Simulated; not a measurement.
# Fe8, r2SCAN: a self-consistent calculation at fixed positions

Program: an electronic-structure code (development build), plane waves with its own PAW datasets. The cell is strained, with displaced atoms. It was generated, and needn't be a real material.

## Input

Lengths are in Å, energies in eV and positions fractional. Keys for the starting density, mixing and convergence are left out.

```yaml
crystal:
  lattice:
    - [-1.466225, 1.467643, 4.406068]
    - [4.397432, -1.473574, 1.470252]
    - [1.44863, 4.372046, 1.473119]
  atoms:
    - { symbol: Fe, position: [0.023213, 0.991236, 0.99722] }
    - { symbol: Fe, position: [0.520027, 0.021183, 0.461519] }
    - { symbol: Fe, position: [0.723478, 0.530307, 0.255981] }
    - { symbol: Fe, position: [0.260193, 0.469593, 0.760281] }
    - { symbol: Fe, position: [0.151426, 0.250367, 0.37431] }
    - { symbol: Fe, position: [0.59147, 0.228859, 0.872699] }
    - { symbol: Fe, position: [0.370768, 0.710889, 0.147045] }
    - { symbol: Fe, position: [0.914984, 0.781004, 0.615764] }
kpoints:
  mp_grid: { grid: [4, 4, 4], shift: [0.5, 0.5, 0.0] }
magnetization:
  spin_polarized: false
scf:
  occupations: { method: fermi_dirac, width: 0.0165 }
  lower_state_search: "off"
hamiltonian:
  pseudopotentials: { kind: paw }
  xc: r2scan
basis:
  ecutwfc: 500
```

## Result

- Free energy: -35875.8136 eV per cell, -4484.4767 eV per atom (its zero depends on the PAW datasets)
- Energy extrapolated to zero smearing: -35875.8021 eV per cell
- Valence electrons: 128
- k-points at the start of the run: 32
- Spin: not polarised

Electrons near each atom are the smooth valence density's integral over a sphere (radii in Å: Fe 1.40). The spheres may overlap, only waves up to 11 Å⁻¹ are summed, and the values aren't ionic charges.

| Atom | Electrons |
|---|---|
| Fe 1 | 15.83 |
| Fe 2 | 15.80 |
| Fe 3 | 15.82 |
| Fe 4 | 15.84 |
| Fe 5 | 15.93 |
| Fe 6 | 15.76 |
| Fe 7 | 15.94 |
| Fe 8 | 15.70 |

Long-wave Fourier components of the smooth valence density, as its integral over the cell times exp(-iG·r), in electrons:

| h k l | d, Å | Re | Im |
|---|---|---|---|
| 0 1 0 | 4.793 | 1.48 | -1.65 |
| 1 0 0 | 4.282 | -4.30 | -6.97 |
| 0 0 1 | 4.252 | -1.28 | -4.68 |
| 1 0 1 | 4.143 | 0.43 | 3.05 |
| 1 -1 0 | 3.457 | 10.8 | -3.17 |
| 0 1 1 | 3.442 | 3.46 | 2.83 |
| 1 1 1 | 3.135 | -5.08 | -1.01 |
| 1 -1 1 | 3.134 | 3.94 | 0.21 |
| 1 1 0 | 2.982 | 0.33 | 10.7 |
| 0 1 -1 | 2.971 | -7.47 | -1.96 |
| 1 0 -1 | 2.489 | -2.27 | -7.06 |
| 2 0 1 | 2.423 | -1.99 | 5.82 |
| 1 0 2 | 2.407 | 7.24 | -6.68 |
| 0 2 0 | 2.396 | 0.41 | -4.93 |

This state isn't known to be the ground state.
